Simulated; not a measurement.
# Pr4EuCd, a composed functional: a self-consistent calculation at fixed positions

Program: an electronic-structure code (development build), plane waves with its own PAW datasets. The cell is a stack of two films. It was generated, and needn't be a real material.

## Input

Lengths are in Å, energies in eV and positions fractional. Keys for the starting density, mixing and convergence are left out.

```yaml
crystal:
  lattice:
    - [3.749347, -0.035051, 0.055426]
    - [-0.053284, 5.832575, 0.014025]
    - [0.146514, 0.024389, 9.692873]
  atoms:
    - { symbol: Pr, position: [0.871219, 0.74056, 0.104525] }
    - { symbol: Pr, position: [0.374698, 0.730224, 0.433248] }
    - { symbol: Pr, position: [0.380006, 0.245911, 0.207663] }
    - { symbol: Pr, position: [0.853336, 0.237005, 0.527559] }
    - { symbol: Eu, position: [0.760503, 0.990046, 0.824727] }
    - { symbol: Cd, position: [0.242116, 0.497127, 0.816391] }
kpoints:
  mp_grid: { grid: [5, 3, 2], shift: [0.0, 0.5, 0.5] }
magnetization:
  spin_polarized: false
scf:
  occupations: { method: fermi_dirac, width: 0.0136 }
  lower_state_search: standard
hamiltonian:
  pseudopotentials: { kind: paw }
  xc: { exchange: r2scan, correlation: pbe }
basis:
  ecutwfc: 500
```

## Result

- Free energy: -44822.8753 eV per cell, -7470.4792 eV per atom (its zero depends on the PAW datasets)
- Energy extrapolated to zero smearing: -44822.8653 eV per cell
- Valence electrons: 89
- k-points at the start of the run: 15
- Spin: not polarised

Electrons near each atom are the smooth valence density's integral over a sphere (radii in Å: Pr 1.40, Eu 1.40, Cd 1.40). The spheres may overlap, only waves up to 11 Å⁻¹ are summed, and the values aren't ionic charges.

| Atom | Electrons |
|---|---|
| Pr 1 | 10.43 |
| Pr 2 | 10.39 |
| Pr 3 | 10.39 |
| Pr 4 | 10.43 |
| Eu 5 | 14.69 |
| Cd 6 | 18.66 |

Long-wave Fourier components of the smooth valence density, as its integral over the cell times exp(-iG·r), in electrons:

| h k l | d, Å | Re | Im |
|---|---|---|---|
| 0 0 1 | 9.690 | 4.96 | 10.2 |
| 0 1 0 | 5.832 | -4.42 | 0.52 |
| 0 1 1 | 5.008 | 0.61 | 2.79 |
| 0 1 -1 | 4.985 | -2.56 | 8.95 |
| 0 0 2 | 4.845 | -10.1 | 13.6 |
| 1 0 0 | 3.748 | 0.53 | -3.18 |
| 0 1 2 | 3.736 | -1.40 | 2.96 |
| 0 1 -2 | 3.717 | 8.19 | 8.66 |
| 1 0 1 | 3.531 | 2.94 | 6.51 |
| 1 0 -1 | 3.461 | 3.65 | -5.19 |
| 0 0 3 | 3.230 | -37.1 | -10.1 |
| 1 -1 0 | 3.180 | 0.75 | 23.8 |
| 1 1 0 | 3.126 | 0.03 | 24.9 |
| 1 -1 1 | 3.042 | -14.7 | -6.68 |

This state isn't known to be the ground state.
